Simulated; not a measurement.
# La4Pb2Zn10, r2SCAN: a self-consistent calculation at fixed positions

Program: an electronic-structure code (development build), plane waves with its own PAW datasets. The cell matches entry 4335666 of the Crystallography Open Database, at 0.993 times its volume per atom.

## Input

Lengths are in Å, energies in eV and positions fractional. Keys for the starting density, mixing and convergence are left out.

```yaml
crystal:
  lattice:
    - [4.544978, 0.0, 0.0]
    - [2.272489, -8.400127, 0.0]
    - [0.0, 0.0, -9.15192]
  atoms:
    - { symbol: La, position: [0.7941, 0.4118, 0.75] }
    - { symbol: La, position: [0.2059, 0.5882, 0.25] }
    - { symbol: La, position: [0.0, 0.0, 0.0] }
    - { symbol: La, position: [0.0, 0.0, 0.5] }
    - { symbol: Pb, position: [0.44414, 0.11172, 0.75] }
    - { symbol: Pb, position: [0.55586, 0.88828, 0.25] }
    - { symbol: Zn, position: [0.18537, 0.62926, 0.89151] }
    - { symbol: Zn, position: [0.81463, 0.37074, 0.39151] }
    - { symbol: Zn, position: [0.81463, 0.37074, 0.10849] }
    - { symbol: Zn, position: [0.18537, 0.62926, 0.60849] }
    - { symbol: Zn, position: [0.34295, 0.3141, 0.98612] }
    - { symbol: Zn, position: [0.65705, 0.6859, 0.48612] }
    - { symbol: Zn, position: [0.65705, 0.6859, 0.01388] }
    - { symbol: Zn, position: [0.34295, 0.3141, 0.51388] }
    - { symbol: Zn, position: [0.60411, 0.79178, 0.75] }
    - { symbol: Zn, position: [0.39589, 0.20822, 0.25] }
kpoints:
  mp_grid: { grid: [4, 2, 2], shift: [0.0, 0.0, 0.0] }
magnetization:
  spin_polarized: false
scf:
  occupations: { method: fermi_dirac }
  lower_state_search: "off"
hamiltonian:
  pseudopotentials: { kind: paw }
  xc: r2scan
basis:
  ecutwfc: 500
```

## Result

- Free energy: -82164.6973 eV per cell, -5135.2936 eV per atom (its zero depends on the PAW datasets)
- Energy extrapolated to zero smearing: -82164.5713 eV per cell
- Valence electrons: 192
- k-points at the start of the run: 12
- Spin: not polarised

Electrons near each atom are the smooth valence density's integral over a sphere (radii in Å: La 1.40, Pb 1.40, Zn 1.40). The spheres may overlap, only waves up to 11 Å⁻¹ are summed, and the values aren't ionic charges.

| Atom | Electrons |
|---|---|
| La 1 | 8.21 |
| La 2 | 8.21 |
| La 3 | 8.12 |
| La 4 | 8.12 |
| Pb 5 | 12.30 |
| Pb 6 | 12.30 |
| Zn 7 | 11.35 |
| Zn 8 | 11.35 |
| Zn 9 | 11.35 |
| Zn 10 | 11.35 |
| Zn 11 | 11.38 |
| Zn 12 | 11.38 |
| Zn 13 | 11.38 |
| Zn 14 | 11.38 |
| Zn 15 | 11.25 |
| Zn 16 | 11.25 |

Long-wave Fourier components of the smooth valence density, as its integral over the cell times exp(-iG·r), in electrons:

| h k l | d, Å | Re | Im |
|---|---|---|---|
| 0 1 0 | 8.400 | -21.0 | 0.00 |
| 0 1 1 | 6.189 | -13.3 | 0.00 |
| 0 1 -1 | 6.189 | 13.3 | 0.00 |
| 0 0 2 | 4.576 | 7.02 | 0.00 |
| 1 0 0 | 4.387 | -24.8 | 0.00 |
| 1 1 0 | 4.387 | -24.8 | 0.00 |
| 0 2 0 | 4.200 | -25.2 | 0.00 |
| 0 1 2 | 4.018 | -18.4 | 0.00 |
| 0 1 -2 | 4.018 | -18.4 | 0.00 |
| 1 0 1 | 3.956 | 8.79 | 0.00 |
| 1 0 -1 | 3.956 | -8.79 | 0.00 |
| 1 1 1 | 3.956 | -8.78 | 0.00 |
| 1 1 -1 | 3.956 | 8.78 | 0.00 |
| 0 2 1 | 3.817 | 20.6 | 0.00 |

This state isn't known to be the ground state.
